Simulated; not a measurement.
# As6Ga2In2, PBEsol: a self-consistent calculation at fixed positions

Program: an electronic-structure code (development build), plane waves with its own PAW datasets. The cell is a known structure type with other elements put in, at an estimated volume. It was generated, and needn't be a real material.

## Input

Lengths are in Å, energies in eV and positions fractional. Keys for the starting density, mixing and convergence are left out.

```yaml
crystal:
  lattice:
    - [1.959286, 3.393578, 0.0]
    - [-1.959286, 3.393578, 0.0]
    - [0.0, 0.0, 14.252474]
  atoms:
    - { symbol: As, position: [0.3333, 0.3334, 0.0861] }
    - { symbol: As, position: [0.6666, 0.6667, 0.5861] }
    - { symbol: As, position: [0.3333, 0.3334, 0.4139] }
    - { symbol: As, position: [0.6667, 0.6667, 0.9139] }
    - { symbol: As, position: [0.0, 0.0, 0.25] }
    - { symbol: As, position: [0.0, 0.0, 0.75] }
    - { symbol: Ga, position: [0.3333, 0.3334, 0.25] }
    - { symbol: Ga, position: [0.6666, 0.6667, 0.75] }
    - { symbol: In, position: [0.0, 0.0, 0.0] }
    - { symbol: In, position: [0.0, 0.0, 0.5] }
kpoints:
  mp_grid: { grid: [5, 5, 2], shift: [0.0, 0.0, 0.5] }
magnetization:
  spin_polarized: false
scf:
  occupations: { method: fermi_dirac, width: 0.0158 }
  lower_state_search: "off"
hamiltonian:
  pseudopotentials: { kind: paw }
  xc: pbesol
basis:
  ecutwfc: 420
```

## Result

- Free energy: -47409.5412 eV per cell, -4740.9541 eV per atom (its zero depends on the PAW datasets)
- Energy extrapolated to zero smearing: -47409.5378 eV per cell
- Valence electrons: 142
- k-points at the start of the run: 25
- Spin: not polarised

Electrons near each atom are the smooth valence density's integral over a sphere (radii in Å: As 1.40, Ga 1.40, In 1.40). The spheres may overlap, only waves up to 11 Å⁻¹ are summed, and the values aren't ionic charges.

| Atom | Electrons |
|---|---|
| As 1 | 14.26 |
| As 2 | 14.26 |
| As 3 | 14.26 |
| As 4 | 14.26 |
| As 5 | 14.36 |
| As 6 | 14.36 |
| Ga 7 | 12.88 |
| Ga 8 | 12.88 |
| In 9 | 11.88 |
| In 10 | 11.88 |

Long-wave Fourier components of the smooth valence density, as its integral over the cell times exp(-iG·r), in electrons:

| h k l | d, Å | Re | Im |
|---|---|---|---|
| 0 0 2 | 7.126 | -2.52 | 0.00 |
| 0 0 4 | 3.563 | 34.4 | 0.00 |
| 0 1 0 | 3.394 | 7.00 | 0.01 |
| 1 0 0 | 3.394 | 7.00 | -0.01 |
| 1 1 0 | 3.394 | 7.01 | 0.00 |
| 0 1 1 | 3.301 | -35.6 | 0.01 |
| 0 1 -1 | 3.301 | 35.6 | -0.01 |
| 1 0 1 | 3.301 | -35.6 | -0.01 |
| 1 0 -1 | 3.301 | 35.6 | 0.01 |
| 1 1 1 | 3.301 | 35.6 | 0.00 |
| 1 1 -1 | 3.301 | -35.6 | 0.01 |
| 0 1 2 | 3.064 | -5.40 | 0.00 |
| 0 1 -2 | 3.064 | -5.40 | 0.00 |
| 1 0 2 | 3.064 | -5.40 | 0.01 |

This state isn't known to be the ground state.
